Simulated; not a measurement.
# Cl4Co6, PBE +U: a self-consistent calculation at fixed positions

Program: an electronic-structure code (development build), plane waves with its own PAW datasets. The cell is a known structure type with other elements put in, at an estimated volume. It was generated, and needn't be a real material.

## Input

Lengths are in Å, energies in eV and positions fractional. Keys for the starting density, mixing and convergence are left out.

```yaml
crystal:
  lattice:
    - [6.17042541, 0.0, 0.0]
    - [-3.0852122, 5.34374974, 0.0]
    - [-3.0852122, 1.78124991, 5.56907281]
  atoms:
    - { symbol: Cl, position: [0.3511, 0.6489, 0.0533], spin: 0.0 }
    - { symbol: Cl, position: [0.1489, 0.8511, 0.4467], spin: 0.0 }
    - { symbol: Cl, position: [0.6489, 0.3511, 0.9467], spin: 0.0 }
    - { symbol: Cl, position: [0.8511, 0.1489, 0.5533], spin: 0.0 }
    - { symbol: Co, position: [0.25, 0.0725, 0.75], spin: 3.0 }
    - { symbol: Co, position: [0.9275, 0.4275, 0.75], spin: 3.0 }
    - { symbol: Co, position: [0.5725, 0.75, 0.75], spin: 3.0 }
    - { symbol: Co, position: [0.75, 0.9275, 0.25], spin: 3.0 }
    - { symbol: Co, position: [0.0725, 0.5725, 0.25], spin: 3.0 }
    - { symbol: Co, position: [0.4275, 0.25, 0.25], spin: 3.0 }
kpoints:
  mp_grid: { grid: [4, 4, 3], shift: [0.5, 0.5, 0.5] }
magnetization:
  spin_polarized: true
scf:
  occupations: { method: gaussian, width: 0.2569 }
hamiltonian:
  pseudopotentials: { kind: paw }
  xc: pbe
  hubbard:
    projectors: all-electron-ortho-atomic
    sites:
      - { species: Co, l: d, u_eff: 5.19 }
      - { species: Cl, l: p, u_eff: 0.0 }
    v: [{ species: [Co, Cl], l: [d, p], v: 0.67, r_cut: 2.833 }]
total_charge: 2
basis:
  ecutwfc: 420
```

## Result

- Free energy: -35080.1623 eV per cell, -3508.0162 eV per atom (its zero depends on the PAW datasets)
- Energy extrapolated to zero smearing: -35080.1601 eV per cell
- Valence electrons: 128
- k-points at the start of the run: 24 (the crystal's symmetry wasn't imposed)
- Spin: collinear
- Total spin moment of the cell: about 12.0 μB

Electrons near each atom are the smooth valence density's integral over a sphere (radii in Å: Cl 1.28, Co 1.39). The spheres may overlap, only waves up to 11 Å⁻¹ are summed, and the values aren't ionic charges. The spin moments are the program's own, from other spheres that don't overlap.

| Atom | Electrons | Spin moment, μB |
|---|---|---|
| Cl 1 | 6.28 | 0.01 |
| Cl 2 | 6.28 | 0.01 |
| Cl 3 | 6.28 | 0.01 |
| Cl 4 | 6.28 | 0.01 |
| Co 5 | 16.08 | 1.86 |
| Co 6 | 16.08 | 1.86 |
| Co 7 | 16.08 | 1.86 |
| Co 8 | 16.08 | 1.86 |
| Co 9 | 16.08 | 1.86 |
| Co 10 | 16.08 | 1.86 |

Long-wave Fourier components of the smooth valence density, as its integral over the cell times exp(-iG·r), in electrons:

| h k l | d, Å | Re | Im |
|---|---|---|---|
| 0 1 1 | 4.502 | -9.51 | -0.03 |
| 1 0 -1 | 4.502 | -9.51 | 0.03 |
| 1 -1 0 | 4.502 | -9.50 | 0.05 |
| 0 1 -1 | 3.291 | -9.62 | 0.00 |
| 1 0 1 | 3.291 | -9.62 | 0.00 |
| 1 -1 -2 | 3.291 | -9.66 | 0.04 |
| 1 1 0 | 3.085 | -23.7 | 0.00 |
| 1 -2 -1 | 3.085 | -23.7 | 0.07 |
| 2 -1 -1 | 3.085 | -23.7 | 0.07 |
| 0 1 2 | 2.833 | 0.04 | 0.03 |
| 1 0 -2 | 2.833 | -0.04 | 0.03 |
| 0 0 2 | 2.784 | -63.2 | -0.01 |
| 1 1 1 | 2.699 | 61.7 | -0.02 |
| 1 1 -1 | 2.699 | -61.7 | -0.02 |

A later search on this cell and these settings reached a state 3.3 meV per atom lower, so the state above isn't the ground state.
